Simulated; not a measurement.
# SeNa, r2SCAN: a self-consistent calculation at fixed positions

Program: an electronic-structure code (development build), plane waves with its own PAW datasets. The system is an isolated atom, molecule or cluster in a periodic box.

## Input

Lengths are in Å, energies in eV and positions fractional. Keys for the starting density, mixing and convergence are left out.

```yaml
crystal:
  lattice:
    - [11.386499, 0.0, 0.0]
    - [0.0, 11.1618, 0.0]
    - [0.0, 0.0, 11.478977]
  atoms:
    - { symbol: Se, position: [0.162059, 0.136307, 0.537623] }
    - { symbol: Na, position: [0.283932, 0.010848, 0.290209] }
kpoints:
  mp_grid: { grid: [1, 1, 1], shift: [0.0, 0.0, 0.0] }
magnetization:
  spin_polarized: false
scf:
  occupations: { method: gaussian, width: 0.0122 }
  lower_state_search: "off"
hamiltonian:
  pseudopotentials: { kind: paw }
  xc: r2scan
basis:
  ecutwfc: 500
```

## Result

- Free energy: -6964.4663 eV per cell, -3482.2331 eV per atom (its zero depends on the PAW datasets)
- Energy extrapolated to zero smearing: -6964.4608 eV per cell
- Valence electrons: 25
- k-points at the start of the run: 1
- Spin: not polarised

Electrons near each atom are the smooth valence density's integral over a sphere (radii in Å: Se 1.40, Na 1.40). The spheres may overlap, only waves up to 11 Å⁻¹ are summed, and the values aren't ionic charges.

| Atom | Electrons |
|---|---|
| Se 1 | 14.66 |
| Na 2 | 8.04 |

Long-wave Fourier components of the smooth valence density, as its integral over the cell times exp(-iG·r), in electrons:

| h k l | d, Å | Re | Im |
|---|---|---|---|
| 0 0 1 | 11.479 | -17.8 | -4.17 |
| 1 0 0 | 11.386 | 6.72 | -21.7 |
| 0 1 0 | 11.162 | 18.6 | -12.7 |
| 1 0 1 | 8.084 | -12.0 | 18.3 |
| 1 0 -1 | 8.084 | -2.92 | 11.4 |
| 0 1 1 | 8.002 | -9.83 | 6.12 |
| 0 1 -1 | 8.002 | -14.1 | 16.9 |
| 1 1 0 | 7.971 | -6.84 | -22.4 |
| 1 -1 0 | 7.971 | 14.1 | -10.5 |
| 1 1 1 | 6.547 | 0.89 | 16.9 |
| 1 1 -1 | 6.547 | 8.92 | 14.7 |
| 1 -1 1 | 6.547 | -21.0 | 8.83 |
| 1 -1 -1 | 6.547 | -7.06 | 0.02 |
| 0 0 2 | 5.739 | 6.18 | -2.61 |

This state isn't known to be the ground state.
